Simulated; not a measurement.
# Pd2Te2, PBE: a self-consistent calculation at fixed positions

Program: an electronic-structure code (development build), plane waves with its own PAW datasets. The cell is a known structure type with other elements put in, at an estimated volume. It was generated, and needn't be a real material.

## Input

Lengths are in Å, energies in eV and positions fractional. Keys for the starting density, mixing and convergence are left out.

```yaml
crystal:
  lattice:
    - [6.03693756, 3.01846878, 3.01846878]
    - [3.01846878, 6.03693756, 3.01846878]
    - [3.01846878, 3.01846878, 6.03693756]
  atoms:
    - { symbol: Pd, position: [0.0, 0.0, 0.0], spin: 2.0 }
    - { symbol: Pd, position: [0.5, 0.5, 0.5], spin: 2.0 }
    - { symbol: Te, position: [0.25, 0.25, 0.25] }
    - { symbol: Te, position: [0.75, 0.75, 0.75] }
kpoints:
  mp_grid: { grid: [5, 5, 5], shift: [0.0, 0.0, 0.0] }
magnetization:
  spin_polarized: true
scf:
  occupations: { method: fermi_dirac, width: 0.0534 }
hamiltonian:
  pseudopotentials: { kind: paw }
  xc: pbe
basis:
  ecutwfc: 420
```

## Result

- Free energy: -27905.6206 eV per cell, -6976.4051 eV per atom (its zero depends on the PAW datasets)
- Energy extrapolated to zero smearing: -27905.6022 eV per cell
- Valence electrons: 68
- k-points at the start of the run: 19
- Spin: collinear, with every site's spin moment under 0.01 μB

Electrons near each atom are the smooth valence density's integral over a sphere (radii in Å: Pd 1.40, Te 1.40). The spheres may overlap, only waves up to 11 Å⁻¹ are summed, and the values aren't ionic charges.

| Atom | Electrons |
|---|---|
| Pd 1 | 16.99 |
| Pd 2 | 16.99 |
| Te 3 | 13.89 |
| Te 4 | 13.89 |

Long-wave Fourier components of the smooth valence density, as the integral over the cell of the density times exp(-iG·r), in electrons:

| h k l | d, Å | Re | Im |
|---|---|---|---|
| 1 0 1 | 3.485 | 4.85 | 0.00 |
| 2 2 2 | 3.485 | 4.87 | 0.00 |
| 0 1 1 | 3.485 | 4.85 | 0.00 |
| 1 1 0 | 3.485 | 4.85 | 0.00 |
| 1 1 2 | 3.018 | 42.0 | 0.00 |
| 1 2 1 | 3.018 | 42.0 | 0.00 |
| 2 1 1 | 3.018 | 42.0 | 0.00 |
| 0 1 -1 | 2.134 | 29.3 | 0.00 |
| 2 3 3 | 2.134 | 29.3 | 0.00 |
| 3 2 3 | 2.134 | 29.3 | 0.00 |
| 1 -1 0 | 2.134 | 29.3 | 0.00 |
| 1 0 -1 | 2.134 | 29.3 | 0.00 |
| 3 3 2 | 2.134 | 29.3 | 0.00 |
| 2 1 3 | 1.820 | 2.23 | 0.00 |

This state isn't known to be the ground state.
